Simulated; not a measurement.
# Tm2S4Li2, PBE: a self-consistent calculation at fixed positions

Program: an electronic-structure code (development build), plane waves with its own PAW datasets. The cell is a known structure type with other elements put in, at an estimated volume. It was generated, and needn't be a real material.

## Input

Lengths are in Å, energies in eV and positions fractional. Keys for the starting density, mixing and convergence are left out.

```yaml
crystal:
  lattice:
    - [7.61797037, 0.0, 0.0]
    - [-1.90449259, 3.29868177, 0.0]
    - [0.0, -2.19911751, 6.30503089]
  atoms:
    - { symbol: Tm, position: [0.0, 0.0, 0.0], spin: 2.0 }
    - { symbol: Tm, position: [0.5, 0.0, 0.0], spin: -2.0 }
    - { symbol: S, position: [0.1295, 0.518, 0.777] }
    - { symbol: S, position: [0.6295, 0.518, 0.777] }
    - { symbol: S, position: [0.3705, 0.482, 0.223] }
    - { symbol: S, position: [0.8705, 0.482, 0.223] }
    - { symbol: Li, position: [0.25, 0.0, 0.5] }
    - { symbol: Li, position: [0.75, 0.0, 0.5] }
kpoints:
  mp_grid: { grid: [3, 6, 3], shift: [0.5, 0.0, 0.0] }
magnetization:
  spin_polarized: true
scf:
  occupations: { method: gaussian, width: 0.2886 }
hamiltonian:
  pseudopotentials: { kind: paw }
  xc: pbe
basis:
  ecutwfc: 420
```

## Result

- Free energy: -29853.8377 eV per cell, -3731.7297 eV per atom (its zero depends on the PAW datasets)
- Energy extrapolated to zero smearing: -29853.6233 eV per cell
- Valence electrons: 76
- k-points at the start of the run: 28
- Spin: collinear
- Total spin moment of the cell: about 0.0 μB

Electrons near each atom are the smooth valence density's integral over a sphere (radii in Å: Tm 1.40, S 1.32, Li 1.40). The spheres may overlap, only waves up to 11 Å⁻¹ are summed, and the values aren't ionic charges. The spin moments are the program's own, from other spheres that don't overlap.

| Atom | Electrons | Spin moment, μB |
|---|---|---|
| Tm 1 | 21.00 | 1.68 |
| Tm 2 | 21.00 | -1.68 |
| S 3 | 5.47 | 0.03 |
| S 4 | 5.47 | -0.03 |
| S 5 | 5.47 | -0.03 |
| S 6 | 5.47 | 0.03 |
| Li 7 | 2.43 | 0.00 |
| Li 8 | 2.43 | 0.00 |

Long-wave Fourier components of the smooth valence density, as its integral over the cell times exp(-iG·r), in electrons:

| h k l | d, Å | Re | Im |
|---|---|---|---|
| 0 0 1 | 6.305 | 39.6 | 0.00 |
| 0 1 -1 | 3.250 | 28.2 | 0.00 |
| 2 -1 0 | 3.250 | 28.2 | 0.00 |
| 2 0 0 | 3.250 | 28.2 | 0.00 |
| 0 0 2 | 3.152 | 25.0 | 0.00 |
| 0 1 0 | 3.115 | 24.3 | 0.00 |
| 2 -1 1 | 3.115 | 24.3 | 0.00 |
| 2 0 -1 | 3.115 | 24.3 | 0.00 |
| 0 1 -2 | 2.705 | 41.4 | 0.00 |
| 2 -1 -1 | 2.705 | 41.4 | 0.00 |
| 2 0 1 | 2.705 | 41.4 | 0.00 |
| 0 1 1 | 2.486 | 22.4 | 0.00 |
| 2 -1 2 | 2.486 | 22.4 | 0.00 |
| 2 0 -2 | 2.486 | 22.4 | 0.00 |

This state isn't known to be the ground state. An open f shell has many self-consistent states, and a run often ends in a higher one.
